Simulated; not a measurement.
# Hg2P2O8Li2S, PBE: a self-consistent calculation at fixed positions

Program: an electronic-structure code (development build), plane waves with its own PAW datasets. The cell is a crystal's, with a point defect. It was generated, and needn't be a real material.

## Input

Lengths are in Å, energies in eV and positions fractional. Keys for the starting density, mixing and convergence are left out.

```yaml
crystal:
  lattice:
    - [4.674775, -0.006109, -0.025955]
    - [-0.006109, 4.659601, 0.025956]
    - [-0.045481, 0.045483, 8.180923]
  atoms:
    - { symbol: Hg, position: [0.500389, 0.000831, 0.155695] }
    - { symbol: Hg, position: [0.988814, 0.507351, 0.837756] }
    - { symbol: P, position: [0.003681, 0.496972, 0.259801] }
    - { symbol: P, position: [0.497652, 0.008487, 0.737329] }
    - { symbol: O, position: [0.189636, 0.321437, 0.14086] }
    - { symbol: O, position: [0.308904, 0.819848, 0.857936] }
    - { symbol: O, position: [0.817333, 0.681462, 0.13059] }
    - { symbol: O, position: [0.683987, 0.188616, 0.858016] }
    - { symbol: O, position: [0.20489, 0.692143, 0.366564] }
    - { symbol: O, position: [0.691156, 0.802357, 0.627582] }
    - { symbol: O, position: [0.808506, 0.295548, 0.371343] }
    - { symbol: O, position: [0.307369, 0.189754, 0.628303] }
    - { symbol: Li, position: [0.497215, 0.492989, 0.502525] }
    - { symbol: Li, position: [0.993856, 0.004815, 0.506766] }
    - { symbol: S, position: [0.9674, 0.926744, 0.011162] }
kpoints:
  mp_grid: { grid: [4, 4, 3], shift: [0.0, 0.0, 0.0] }
magnetization:
  spin_polarized: true
scf:
  occupations: { method: cold, width: 0.2953 }
hamiltonian:
  pseudopotentials: { kind: paw }
  xc: pbe
total_charge: -1
basis:
  ecutwfc: 420
```

## Result

- Free energy: -34976.5013 eV per cell, -2331.7668 eV per atom (its zero depends on the PAW datasets)
- Energy extrapolated to zero smearing: -34976.4912 eV per cell
- Valence electrons: 111
- k-points at the start of the run: 26
- Spin: collinear, with every site's spin moment under 0.01 μB

Electrons near each atom are the smooth valence density's integral over a sphere (radii in Å: Hg 1.40, P 1.39, O 0.95, Li 1.40, S 1.32). The spheres may overlap, only waves up to 11 Å⁻¹ are summed, and the values aren't ionic charges.

| Atom | Electrons |
|---|---|
| Hg 1 | 18.81 |
| Hg 2 | 18.83 |
| P 3 | 9.03 |
| P 4 | 9.37 |
| O 5 | 5.92 |
| O 6 | 5.91 |
| O 7 | 6.05 |
| O 8 | 5.93 |
| O 9 | 5.86 |
| O 10 | 5.84 |
| O 11 | 5.84 |
| O 12 | 5.95 |
| Li 13 | 3.48 |
| Li 14 | 3.49 |
| S 15 | 6.15 |

Long-wave Fourier components of the smooth valence density, as its integral over the cell times exp(-iG·r), in electrons:

| h k l | d, Å | Re | Im |
|---|---|---|---|
| 0 0 1 | 8.180 | 18.4 | 0.33 |
| 1 0 0 | 4.675 | 3.65 | 1.53 |
| 0 1 0 | 4.659 | 3.88 | 2.02 |
| 0 0 2 | 4.090 | -14.4 | -1.56 |
| 1 0 -1 | 4.078 | 4.98 | -7.68 |
| 0 1 1 | 4.068 | 2.63 | -6.69 |
| 1 0 1 | 4.039 | 2.27 | 10.4 |
| 0 1 -1 | 4.029 | 4.04 | 11.5 |
| 1 -1 0 | 3.304 | -29.3 | -2.09 |
| 1 1 0 | 3.296 | -29.0 | 1.84 |
| 1 0 -2 | 3.095 | 2.57 | -21.5 |
| 0 1 2 | 3.091 | 2.99 | -21.7 |
| 1 -1 -1 | 3.081 | -17.7 | -2.32 |
| 1 0 2 | 3.061 | 1.17 | 23.5 |

This state isn't known to be the ground state.
